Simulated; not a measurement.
# Gd2Br2O2, PBEsol +U with spin-orbit coupling: a self-consistent calculation at fixed positions

Program: an electronic-structure code (development build), plane waves with its own PAW datasets. The cell is a known structure type with other elements put in, at an estimated volume. It was generated, and needn't be a real material.

## Input

Lengths are in Å, energies in eV and positions fractional. Keys for the starting density, mixing and convergence are left out.

```yaml
crystal:
  lattice:
    - [3.849187, 0.0, 0.0]
    - [0.0, 3.849187, 0.0]
    - [0.0, 0.0, 8.541706]
  atoms:
    - { symbol: Gd, position: [0.75, 0.75, 0.36724], spin: 7, spin_axis: [0.0, 0.0, 1.0] }
    - { symbol: Gd, position: [0.25, 0.25, 0.63276], spin: -7, spin_axis: [0.0, 0.0, 1.0] }
    - { symbol: Br, position: [0.25, 0.25, 0.1718] }
    - { symbol: Br, position: [0.75, 0.75, 0.8282] }
    - { symbol: O, position: [0.75, 0.25, 0.5] }
    - { symbol: O, position: [0.25, 0.75, 0.5] }
kpoints:
  mp_grid: { grid: [5, 5, 2], shift: [0.5, 0.5, 0.5] }
magnetization:
  noncollinear: true
  spin_orbit: true
scf:
  occupations: { method: fermi_dirac, width: 0.0615 }
hamiltonian:
  pseudopotentials: { kind: paw_fr }
  xc: pbesol
  hubbard:
    projectors: all-electron-ortho-atomic
    sites: [{ species: Gd, l: f, u_eff: 2.34 }]
basis:
  ecutwfc: 420
```

## Result

- Free energy: -25083.4940 eV per cell, -4180.5823 eV per atom (its zero depends on the PAW datasets)
- Energy extrapolated to zero smearing: -25083.4940 eV per cell
- Valence electrons: 62
- k-points at the start of the run: 7
- Spin: spinor wavefunctions
- Total spin moment of the cell: about (0.0, 0.0, 0.0) μB

Electrons near each atom are the smooth valence density's integral over a sphere (radii in Å: Gd 1.40, Br 1.40, O 0.95). The spheres may overlap, only waves up to 11 Å⁻¹ are summed, and the values aren't ionic charges. The spin moments are the program's own, under a smooth weight round each atom that overlaps its neighbours', so an atom can show some of a neighbour's spin and they needn't add up to the total.

| Atom | Electrons | Spin moment (x, y, z), μB |
|---|---|---|
| Gd 1 | 15.86 | 0.00, 0.00, 6.62 |
| Gd 2 | 15.86 | 0.00, 0.00, -6.62 |
| Br 3 | 6.09 | 0.00, 0.00, -0.01 |
| Br 4 | 6.09 | 0.00, 0.00, 0.01 |
| O 5 | 5.77 | 0.00, 0.00, 0.00 |
| O 6 | 5.77 | 0.00, 0.00, 0.00 |

Eigenvalues of the Hubbard occupation matrices (spin and orbital together):

- Gd 1 4f: 0.01 0.01 0.01 0.01 0.01 0.02 0.02 1.00 1.00 1.00 1.00 1.00 1.00 1.00
- Gd 2 4f: 0.01 0.01 0.01 0.01 0.01 0.02 0.02 1.00 1.00 1.00 1.00 1.00 1.00 1.00

Long-wave Fourier components of the smooth valence density, as its integral over the cell times exp(-iG·r), in electrons:

| h k l | d, Å | Re | Im |
|---|---|---|---|
| 0 0 1 | 8.542 | -27.8 | 0.00 |
| 0 0 2 | 4.271 | 3.10 | 0.00 |
| 0 1 1 | 3.509 | 10.8 | 0.00 |
| 0 1 -1 | 3.509 | -10.8 | 0.00 |
| 1 0 1 | 3.509 | 10.8 | 0.00 |
| 1 0 -1 | 3.509 | -10.8 | 0.00 |
| 0 1 2 | 2.859 | -24.3 | 0.00 |
| 0 1 -2 | 2.859 | 24.3 | 0.00 |
| 1 0 2 | 2.859 | -24.3 | 0.00 |
| 1 0 -2 | 2.859 | 24.3 | 0.00 |
| 0 0 3 | 2.847 | 2.24 | 0.00 |
| 1 1 0 | 2.722 | -15.2 | 0.00 |
| 1 -1 0 | 2.722 | 15.2 | 0.00 |
| 1 1 1 | 2.593 | 2.14 | 0.00 |

This state isn't known to be the ground state.
